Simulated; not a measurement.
# Mg4Li4N4, revPBE: a self-consistent calculation at fixed positions

Program: an electronic-structure code (development build), plane waves with its own PAW datasets. The cell matches entry 1526992 of the Crystallography Open Database, at 0.991 times its volume per atom.

## Input

Lengths are in Å, energies in eV and positions fractional. Keys for the starting density, mixing and convergence are left out.

```yaml
crystal:
  lattice:
    - [7.138136, 0.0, 0.0]
    - [0.0, 3.496885, 0.0]
    - [0.0, 0.0, 4.999906]
  atoms:
    - { symbol: Mg, position: [0.1442, 0.25, 0.0203] }
    - { symbol: Mg, position: [0.3558, 0.75, 0.5203] }
    - { symbol: Mg, position: [0.6442, 0.25, 0.4797] }
    - { symbol: Mg, position: [0.8558, 0.75, 0.9797] }
    - { symbol: Li, position: [0.0948, 0.25, 0.5281] }
    - { symbol: Li, position: [0.4052, 0.75, 0.0281] }
    - { symbol: Li, position: [0.5948, 0.25, 0.9719] }
    - { symbol: Li, position: [0.9052, 0.75, 0.4719] }
    - { symbol: "N", position: [0.3792, 0.25, 0.269] }
    - { symbol: "N", position: [0.1208, 0.75, 0.769] }
    - { symbol: "N", position: [0.8792, 0.25, 0.231] }
    - { symbol: "N", position: [0.6208, 0.75, 0.731] }
kpoints:
  mp_grid: { grid: [3, 5, 4], shift: [0.5, 0.5, 0.0] }
magnetization:
  spin_polarized: false
scf:
  occupations: { method: fermi_dirac, width: 0.064 }
  lower_state_search: "off"
hamiltonian:
  pseudopotentials: { kind: paw }
  xc: revpbe
basis:
  ecutwfc: 420
```

## Result

- Free energy: -10071.8180 eV per cell, -839.3182 eV per atom (its zero depends on the PAW datasets)
- Energy extrapolated to zero smearing: -10071.8180 eV per cell
- Valence electrons: 72
- k-points at the start of the run: 18
- Spin: not polarised

Electrons near each atom are the smooth valence density's integral over a sphere (radii in Å: Mg 1.40, Li 1.40, N 1.02). The spheres may overlap, only waves up to 11 Å⁻¹ are summed, and the values aren't ionic charges.

| Atom | Electrons |
|---|---|
| Mg 1 | 9.57 |
| Mg 2 | 9.57 |
| Mg 3 | 9.57 |
| Mg 4 | 9.57 |
| Li 5 | 3.39 |
| Li 6 | 3.39 |
| Li 7 | 3.39 |
| Li 8 | 3.39 |
| N 9 | 4.87 |
| N 10 | 4.87 |
| N 11 | 4.87 |
| N 12 | 4.87 |

Long-wave Fourier components of the smooth valence density, as its integral over the cell times exp(-iG·r), in electrons:

| h k l | d, Å | Re | Im |
|---|---|---|---|
| 1 0 1 | 4.095 | 13.9 | 0.00 |
| 1 0 -1 | 4.095 | 13.9 | 0.00 |
| 2 0 0 | 3.569 | -3.35 | 0.00 |
| 2 0 1 | 2.905 | 11.7 | 0.00 |
| 2 0 -1 | 2.905 | -11.7 | 0.00 |
| 0 1 1 | 2.866 | -16.0 | 0.00 |
| 0 1 -1 | 2.866 | 16.0 | 0.00 |
| 1 1 1 | 2.659 | -16.1 | 0.00 |
| 1 1 -1 | 2.659 | -16.1 | 0.00 |
| 1 -1 1 | 2.659 | 16.1 | 0.00 |
| 1 -1 -1 | 2.659 | 16.1 | 0.00 |
| 0 0 2 | 2.500 | 20.4 | 0.00 |
| 2 1 0 | 2.498 | -20.1 | 0.00 |
| 2 -1 0 | 2.498 | 20.1 | 0.00 |

This state isn't known to be the ground state.
